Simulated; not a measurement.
# Br6SnK2, PBEsol: a self-consistent calculation at fixed positions

Program: an electronic-structure code (development build), plane waves with its own PAW datasets. The cell is a known structure type with other elements put in, at an estimated volume. It was generated, and needn't be a real material.

## Input

Lengths are in Å, energies in eV and positions fractional. Keys for the starting density, mixing and convergence are left out.

```yaml
crystal:
  lattice:
    - [0.0, 5.235924, 5.235924]
    - [5.235924, 0.0, 5.235924]
    - [5.235924, 5.235924, 0.0]
  atoms:
    - { symbol: Br, position: [0.74535, 0.25465, 0.25465] }
    - { symbol: Br, position: [0.25465, 0.74535, 0.25465] }
    - { symbol: Br, position: [0.25465, 0.74535, 0.74535] }
    - { symbol: Br, position: [0.74535, 0.25465, 0.74535] }
    - { symbol: Br, position: [0.25465, 0.25465, 0.74535] }
    - { symbol: Br, position: [0.74535, 0.74535, 0.25465] }
    - { symbol: Sn, position: [0.5, 0.5, 0.5] }
    - { symbol: K, position: [0.25, 0.25, 0.25] }
    - { symbol: K, position: [0.75, 0.75, 0.75] }
kpoints:
  mp_grid: { grid: [3, 3, 3], shift: [0.0, 0.0, 0.0] }
magnetization:
  spin_polarized: false
scf:
  occupations: { method: fermi_dirac }
  lower_state_search: "off"
hamiltonian:
  pseudopotentials: { kind: paw }
  xc: pbesol
basis:
  ecutwfc: 420
```

## Result

- Free energy: -25411.1404 eV per cell, -2823.4600 eV per atom (its zero depends on the PAW datasets)
- Energy extrapolated to zero smearing: -25411.1401 eV per cell
- Valence electrons: 74
- k-points at the start of the run: 4
- Spin: not polarised

Electrons near each atom are the smooth valence density's integral over a sphere (radii in Å: Br 1.40, Sn 1.40, K 1.40). The spheres may overlap, only waves up to 11 Å⁻¹ are summed, and the values aren't ionic charges.

| Atom | Electrons |
|---|---|
| Br 1 | 6.09 |
| Br 2 | 6.09 |
| Br 3 | 6.09 |
| Br 4 | 6.09 |
| Br 5 | 6.09 |
| Br 6 | 6.09 |
| Sn 7 | 12.31 |
| K 8 | 7.78 |
| K 9 | 7.78 |

Long-wave Fourier components of the smooth valence density, as its integral over the cell times exp(-iG·r), in electrons:

| h k l | d, Å | Re | Im |
|---|---|---|---|
| 1 1 1 | 6.046 | -12.8 | 0.00 |
| 0 1 0 | 6.046 | -12.8 | 0.00 |
| 1 0 0 | 6.046 | -12.8 | 0.00 |
| 0 0 1 | 6.046 | -12.8 | 0.00 |
| 0 1 1 | 5.236 | 7.62 | 0.00 |
| 1 0 1 | 5.236 | 7.62 | 0.00 |
| 1 1 0 | 5.236 | 7.62 | 0.00 |
| 0 1 -1 | 3.702 | 13.2 | 0.00 |
| 1 0 -1 | 3.702 | 13.2 | 0.00 |
| 1 1 2 | 3.702 | 13.2 | 0.00 |
| 1 2 1 | 3.702 | 13.2 | 0.00 |
| 1 -1 0 | 3.702 | 13.2 | 0.00 |
| 2 1 1 | 3.702 | 13.2 | 0.00 |
| 0 1 2 | 3.157 | -8.21 | 0.00 |

This state isn't known to be the ground state.
